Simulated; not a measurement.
# La2Si4C4, r2SCAN: a self-consistent calculation at fixed positions

Program: an electronic-structure code (development build), plane waves with its own PAW datasets. The cell is a slab in vacuum. It was generated, and needn't be a real material.

## Input

Lengths are in Å, energies in eV and positions fractional. Keys for the starting density, mixing and convergence are left out.

```yaml
crystal:
  lattice:
    - [4.089591, 0.0, 0.0]
    - [-0.010514, -6.120605, 0.0]
    - [0.0, 0.0, 22.11838062]
  atoms:
    - { symbol: La, position: [0.999112, 0.987953, 0.52569948] }
    - { symbol: La, position: [0.01697, 0.51913, 0.38429577] }
    - { symbol: Si, position: [0.480759, 0.840742, 0.61570424] }
    - { symbol: Si, position: [0.495662, 0.355801, 0.55919164] }
    - { symbol: Si, position: [0.528209, 0.147003, 0.41222794] }
    - { symbol: Si, position: [0.514405, 0.639147, 0.48754195] }
    - { symbol: C, position: [0.534111, 0.613126, 0.56175105] }
    - { symbol: C, position: [0.494005, 0.135996, 0.60977014] }
    - { symbol: C, position: [0.493134, 0.383617, 0.48374735] }
    - { symbol: C, position: [0.549209, 0.810075, 0.42395101] }
kpoints:
  mp_grid: { grid: [5, 3, 1], shift: [0.0, 0.5, 0.0] }
magnetization:
  spin_polarized: false
scf:
  occupations: { method: fermi_dirac, width: 0.0181 }
  lower_state_search: "off"
hamiltonian:
  pseudopotentials: { kind: paw }
  xc: r2scan
efield:
  axis: 3
  dipole_correction: true
  amplitude: -0.15
basis:
  ecutwfc: 500
```

## Result

- Free energy: -16083.6784 eV per cell, -1608.3678 eV per atom (its zero depends on the PAW datasets)
- Energy extrapolated to zero smearing: -16083.6741 eV per cell
- Valence electrons: 54
- k-points at the start of the run: 8
- Spin: not polarised

Electrons near each atom are the smooth valence density's integral over a sphere (radii in Å: La 1.40, Si 1.40, C 1.06). The spheres may overlap, only waves up to 11 Å⁻¹ are summed, and the values aren't ionic charges.

| Atom | Electrons |
|---|---|
| La 1 | 8.22 |
| La 2 | 8.15 |
| Si 3 | 3.81 |
| Si 4 | 5.41 |
| Si 5 | 3.25 |
| Si 6 | 5.68 |
| C 7 | 4.48 |
| C 8 | 3.86 |
| C 9 | 4.33 |
| C 10 | 3.76 |

Long-wave Fourier components of the smooth valence density, as its integral over the cell times exp(-iG·r), in electrons:

| h k l | d, Å | Re | Im |
|---|---|---|---|
| 0 0 1 | 22.118 | -46.6 | -1.84 |
| 0 0 2 | 11.059 | 28.6 | 2.01 |
| 0 0 3 | 7.373 | -8.93 | -0.08 |
| 0 1 0 | 6.121 | -1.79 | 2.01 |
| 0 1 1 | 5.899 | 1.76 | 4.40 |
| 0 1 -1 | 5.899 | 0.21 | -8.01 |
| 0 0 4 | 5.530 | -4.16 | -2.97 |
| 0 1 2 | 5.355 | -0.54 | -7.53 |
| 0 1 -2 | 5.355 | 2.30 | 10.1 |
| 0 1 3 | 4.709 | -0.96 | 6.15 |
| 0 1 -3 | 4.709 | -4.18 | -7.31 |
| 0 0 5 | 4.424 | 7.83 | 5.52 |
| 0 1 4 | 4.103 | 2.03 | -2.18 |
| 0 1 -4 | 4.103 | 4.09 | 1.73 |

This state isn't known to be the ground state.
